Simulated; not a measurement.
# N2Nb2Cu2, PBE with spin-orbit coupling: a self-consistent calculation at fixed positions

Program: an electronic-structure code (development build), plane waves with its own PAW datasets. The cell is a known structure type with other elements put in, at an estimated volume. It was generated, and needn't be a real material.

## Input

Lengths are in Å, energies in eV and positions fractional. Keys for the starting density, mixing and convergence are left out.

```yaml
crystal:
  lattice:
    - [3.05141983, 0.0, 0.0]
    - [0.0, 3.05141983, 0.0]
    - [0.0, 0.0, 7.4260916]
  atoms:
    - { symbol: "N", position: [0.0, 0.5, 0.35] }
    - { symbol: "N", position: [0.5, 0.0, 0.65] }
    - { symbol: Nb, position: [0.0, 0.5, 0.669], spin: 1, spin_axis: [1.0, 0.0, 0.0] }
    - { symbol: Nb, position: [0.5, 0.0, 0.331], spin: 1, spin_axis: [1.0, 0.0, 0.0] }
    - { symbol: Cu, position: [0.0, 0.5, 0.088], spin: 1, spin_axis: [1.0, 0.0, 0.0] }
    - { symbol: Cu, position: [0.5, 0.0, 0.912], spin: 1, spin_axis: [1.0, 0.0, 0.0] }
kpoints:
  mp_grid: { grid: [6, 6, 3], shift: [0.0, 0.0, 0.0] }
magnetization:
  noncollinear: true
  spin_orbit: true
scf:
  occupations: { method: methfessel_paxton, width: 0.2178 }
hamiltonian:
  pseudopotentials: { kind: paw_fr }
  xc: pbe
basis:
  ecutwfc: 420
```

## Result

The moments were held by a constraint that the input above leaves out: spin_locking {"lock_directions": true}.

- Free energy: -23128.3967 eV per cell, -3854.7328 eV per atom (its zero depends on the PAW datasets)
- Energy extrapolated to zero smearing: -23128.3957 eV per cell
- Valence electrons: 74
- k-points at the start of the run: 32
- Spin: spinor wavefunctions, with every site's spin moment under 0.01 μB

Electrons near each atom are the smooth valence density's integral over a sphere (radii in Å: N 1.02, Nb 1.40, Cu 1.40). The spheres may overlap, only waves up to 11 Å⁻¹ are summed, and the values aren't ionic charges.

| Atom | Electrons |
|---|---|
| N 1 | 5.07 |
| N 2 | 5.07 |
| Nb 3 | 11.57 |
| Nb 4 | 11.57 |
| Cu 5 | 19.00 |
| Cu 6 | 19.00 |

Long-wave Fourier components of the smooth valence density, as its integral over the cell times exp(-iG·r), in electrons:

| h k l | d, Å | Re | Im |
|---|---|---|---|
| 0 0 1 | 7.426 | 14.1 | 0.00 |
| 0 0 2 | 3.713 | 3.15 | 0.00 |
| 0 1 1 | 2.822 | 0.00 | 9.03 |
| 0 1 -1 | 2.822 | 0.00 | -9.03 |
| 1 0 1 | 2.822 | 0.00 | -9.03 |
| 1 0 -1 | 2.822 | 0.00 | 9.03 |
| 0 0 3 | 2.475 | 13.7 | 0.00 |
| 0 1 2 | 2.357 | 0.00 | 26.1 |
| 0 1 -2 | 2.357 | 0.00 | -26.1 |
| 1 0 2 | 2.357 | 0.00 | -26.1 |
| 1 0 -2 | 2.357 | 0.00 | 26.1 |
| 1 1 0 | 2.158 | -37.1 | 0.00 |
| 1 -1 0 | 2.158 | -37.1 | 0.00 |
| 1 1 1 | 2.072 | -13.3 | 0.00 |
